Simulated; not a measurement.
# B4Re4Co4, r2SCAN: a self-consistent calculation at fixed positions

Program: an electronic-structure code (development build), plane waves with its own PAW datasets. The cell is a known structure type with other elements put in, at an estimated volume. It was generated, and needn't be a real material.

## Input

Lengths are in Å, energies in eV and positions fractional. Keys for the starting density, mixing and convergence are left out.

```yaml
crystal:
  lattice:
    - [5.720104, 0.0, 0.0]
    - [0.0, 3.224563, 0.0]
    - [0.0, 0.0, 6.594932]
  atoms:
    - { symbol: B, position: [0.77, 0.25, 0.59] }
    - { symbol: B, position: [0.73, 0.75, 0.09] }
    - { symbol: B, position: [0.27, 0.25, 0.91] }
    - { symbol: B, position: [0.23, 0.75, 0.41] }
    - { symbol: Re, position: [0.022, 0.25, 0.174] }
    - { symbol: Re, position: [0.478, 0.75, 0.674] }
    - { symbol: Re, position: [0.522, 0.25, 0.326] }
    - { symbol: Re, position: [0.978, 0.75, 0.826] }
    - { symbol: Co, position: [0.148, 0.25, 0.566] }
    - { symbol: Co, position: [0.352, 0.75, 0.066] }
    - { symbol: Co, position: [0.648, 0.25, 0.934] }
    - { symbol: Co, position: [0.852, 0.75, 0.434] }
kpoints:
  mp_grid: { grid: [3, 6, 3], shift: [0.5, 0.5, 0.5] }
magnetization:
  spin_polarized: false
scf:
  occupations: { method: fermi_dirac }
  lower_state_search: "off"
hamiltonian:
  pseudopotentials: { kind: paw }
  xc: r2scan
basis:
  ecutwfc: 500
```

## Result

- Free energy: -64677.2607 eV per cell, -5389.7717 eV per atom (its zero depends on the PAW datasets)
- Energy extrapolated to zero smearing: -64677.1218 eV per cell
- Valence electrons: 140
- k-points at the start of the run: 12
- Spin: not polarised

Electrons near each atom are the smooth valence density's integral over a sphere (radii in Å: B 1.15, Re 1.40, Co 1.39). The spheres may overlap, only waves up to 11 Å⁻¹ are summed, and the values aren't ionic charges.

| Atom | Electrons |
|---|---|
| B 1 | 3.22 |
| B 2 | 3.22 |
| B 3 | 3.22 |
| B 4 | 3.22 |
| Re 5 | 13.89 |
| Re 6 | 13.89 |
| Re 7 | 13.89 |
| Re 8 | 13.89 |
| Co 9 | 17.83 |
| Co 10 | 17.83 |
| Co 11 | 17.83 |
| Co 12 | 17.83 |

Long-wave Fourier components of the smooth valence density, as its integral over the cell times exp(-iG·r), in electrons:

| h k l | d, Å | Re | Im |
|---|---|---|---|
| 1 0 1 | 4.321 | -12.7 | 0.00 |
| 1 0 -1 | 4.321 | -12.7 | 0.00 |
| 0 0 2 | 3.297 | 17.8 | 0.00 |
| 0 1 1 | 2.897 | -5.30 | 0.00 |
| 0 1 -1 | 2.897 | 5.30 | 0.00 |
| 2 0 0 | 2.860 | 10.9 | 0.00 |
| 1 0 2 | 2.857 | -28.2 | 0.00 |
| 1 0 -2 | 2.857 | 28.2 | 0.00 |
| 2 0 1 | 2.624 | 10.8 | 0.00 |
| 2 0 -1 | 2.624 | -10.8 | 0.00 |
| 1 1 1 | 2.584 | 28.8 | 0.00 |
| 1 1 -1 | 2.584 | 28.8 | 0.00 |
| 1 -1 1 | 2.584 | -28.8 | 0.00 |
| 1 -1 -1 | 2.584 | -28.8 | 0.00 |

This state isn't known to be the ground state.
